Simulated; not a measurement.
# Zr4O4S4, a composed functional: a self-consistent calculation at fixed positions

Program: an electronic-structure code (development build), plane waves with its own PAW datasets. The cell matches entry 9009070 of the Crystallography Open Database, at 0.992 times its volume per atom.

## Input

Lengths are in Å, energies in eV and positions fractional. Keys for the starting density, mixing and convergence are left out.

```yaml
crystal:
  lattice:
    - [5.681395, 0.0, 0.0]
    - [0.0, 5.681395, 0.0]
    - [0.0, 0.0, 5.681395]
  atoms:
    - { symbol: Zr, position: [0.307, 0.307, 0.307] }
    - { symbol: Zr, position: [0.193, 0.693, 0.807] }
    - { symbol: Zr, position: [0.807, 0.193, 0.693] }
    - { symbol: Zr, position: [0.693, 0.807, 0.193] }
    - { symbol: O, position: [0.928, 0.928, 0.928] }
    - { symbol: O, position: [0.572, 0.072, 0.428] }
    - { symbol: O, position: [0.428, 0.572, 0.072] }
    - { symbol: O, position: [0.072, 0.428, 0.572] }
    - { symbol: S, position: [0.572, 0.572, 0.572] }
    - { symbol: S, position: [0.928, 0.428, 0.072] }
    - { symbol: S, position: [0.072, 0.928, 0.428] }
    - { symbol: S, position: [0.428, 0.072, 0.928] }
kpoints:
  mp_grid: { grid: [3, 3, 3], shift: [0.5, 0.5, 0.5] }
magnetization:
  spin_polarized: false
scf:
  occupations: { method: methfessel_paxton, width: 0.0114 }
  lower_state_search: "off"
hamiltonian:
  pseudopotentials: { kind: paw }
  xc: { exchange: { rpw86: 0.59, slater: 0.41 }, correlation: lyp }
basis:
  ecutwfc: 420
```

## Result

- Free energy: -22413.5747 eV per cell, -1867.7979 eV per atom (its zero depends on the PAW datasets)
- Energy extrapolated to zero smearing: -22413.5747 eV per cell
- Valence electrons: 96
- k-points at the start of the run: 4
- Spin: not polarised

Electrons near each atom are the smooth valence density's integral over a sphere (radii in Å: Zr 1.40, O 0.95, S 1.32). The spheres may overlap, only waves up to 11 Å⁻¹ are summed, and the values aren't ionic charges.

| Atom | Electrons |
|---|---|
| Zr 1 | 10.14 |
| Zr 2 | 10.14 |
| Zr 3 | 10.14 |
| Zr 4 | 10.14 |
| O 5 | 5.74 |
| O 6 | 5.74 |
| O 7 | 5.74 |
| O 8 | 5.74 |
| S 9 | 5.54 |
| S 10 | 5.54 |
| S 11 | 5.54 |
| S 12 | 5.54 |

Long-wave Fourier components of the smooth valence density, as its integral over the cell times exp(-iG·r), in electrons:

| h k l | d, Å | Re | Im |
|---|---|---|---|
| 0 1 1 | 4.017 | 0.00 | 12.0 |
| 0 1 -1 | 4.017 | 0.00 | 12.0 |
| 1 0 1 | 4.017 | 0.00 | 12.0 |
| 1 0 -1 | 4.017 | 0.00 | -12.0 |
| 1 1 0 | 4.017 | 0.00 | 12.0 |
| 1 -1 0 | 4.017 | 0.00 | 12.0 |
| 1 1 1 | 3.280 | 3.61 | 18.5 |
| 1 1 -1 | 3.280 | 3.61 | -18.5 |
| 1 -1 1 | 3.280 | 3.61 | -18.5 |
| 1 -1 -1 | 3.280 | 3.61 | 18.5 |
| 0 0 2 | 2.841 | 0.41 | 0.00 |
| 0 2 0 | 2.841 | 0.41 | 0.00 |
| 2 0 0 | 2.841 | 0.41 | 0.00 |
| 0 1 2 | 2.541 | 0.00 | 12.3 |

This state isn't known to be the ground state.
